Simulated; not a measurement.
# MnAgF3, a composed functional: a self-consistent calculation at fixed positions

Program: an electronic-structure code (development build), plane waves with its own PAW datasets. The cell is a known structure type with other elements put in, at an estimated volume. It was generated, and needn't be a real material.

## Input

Lengths are in Å, energies in eV and positions fractional. Keys for the starting density, mixing and convergence are left out.

```yaml
crystal:
  lattice:
    - [3.916992, 0.0, 0.0]
    - [0.0, 3.916992, 0.0]
    - [0.0, 0.0, 3.916992]
  atoms:
    - { symbol: Mn, position: [0.5, 0.5, 0.5], spin: 4.5 }
    - { symbol: Ag, position: [0.0, 0.0, 0.0] }
    - { symbol: F, position: [0.5, 0.5, 0.0] }
    - { symbol: F, position: [0.0, 0.5, 0.5] }
    - { symbol: F, position: [0.5, 0.0, 0.5] }
kpoints:
  mp_grid: { grid: [3, 3, 3], shift: [0, 0, 0] }
magnetization:
  spin_polarized: true
scf:
  occupations: { method: fermi_dirac }
hamiltonian:
  pseudopotentials: { kind: paw }
  xc:
    exchange: pbe
    correlation: pbe
    exx: { coeff: 0.211, omega: 0.329 }
basis:
  ecutwfc: 420
```

## Result

The hybrid ran on the mesh above. Its free energy and density were then corrected to a 5×5×5 mesh, by adding the change that a PBE run showed between the two meshes.

- Free energy: -13916.9768 eV per cell, -2783.3954 eV per atom (its zero depends on the PAW datasets)
- Valence electrons: 55
- k-points at the start of the run: 4
- Spin: collinear
- Total spin moment of the cell: about 4.9 μB

Electrons near each atom are the smooth valence density's integral over a sphere (radii in Å: Mn 1.40, Ag 1.40, F 0.96). The spheres may overlap, only waves up to 11 Å⁻¹ are summed, and the values aren't ionic charges. The spin moments are the program's own, from other spheres that don't overlap.

| Atom | Electrons | Spin moment, μB |
|---|---|---|
| Mn 1 | 15.04 | 4.03 |
| Ag 2 | 17.74 | 0.00 |
| F 3 | 6.80 | 0.08 |
| F 4 | 6.80 | 0.08 |
| F 5 | 6.80 | 0.08 |

Long-wave Fourier components of the smooth valence density, as the integral over the cell of the density times exp(-iG·r), in electrons:

| h k l | d, Å | Re | Im |
|---|---|---|---|
| 0 0 1 | 3.917 | -3.12 | 0.00 |
| 0 1 0 | 3.917 | -3.12 | 0.00 |
| 1 0 0 | 3.917 | -3.12 | 0.00 |
| 0 1 1 | 2.770 | 16.6 | 0.00 |
| 0 1 -1 | 2.770 | 16.6 | 0.00 |
| 1 0 1 | 2.770 | 16.6 | 0.00 |
| 1 0 -1 | 2.770 | 16.6 | 0.00 |
| 1 1 0 | 2.770 | 16.6 | 0.00 |
| 1 -1 0 | 2.770 | 16.6 | 0.00 |
| 1 1 1 | 2.261 | 15.0 | 0.00 |
| 1 1 -1 | 2.261 | 15.0 | 0.00 |
| 1 -1 1 | 2.261 | 15.0 | 0.00 |
| 1 -1 -1 | 2.261 | 15.0 | 0.00 |
| 0 0 2 | 1.958 | 27.6 | 0.00 |

This state isn't known to be the ground state. The atoms' spin moments are those before the correction to the finer mesh.
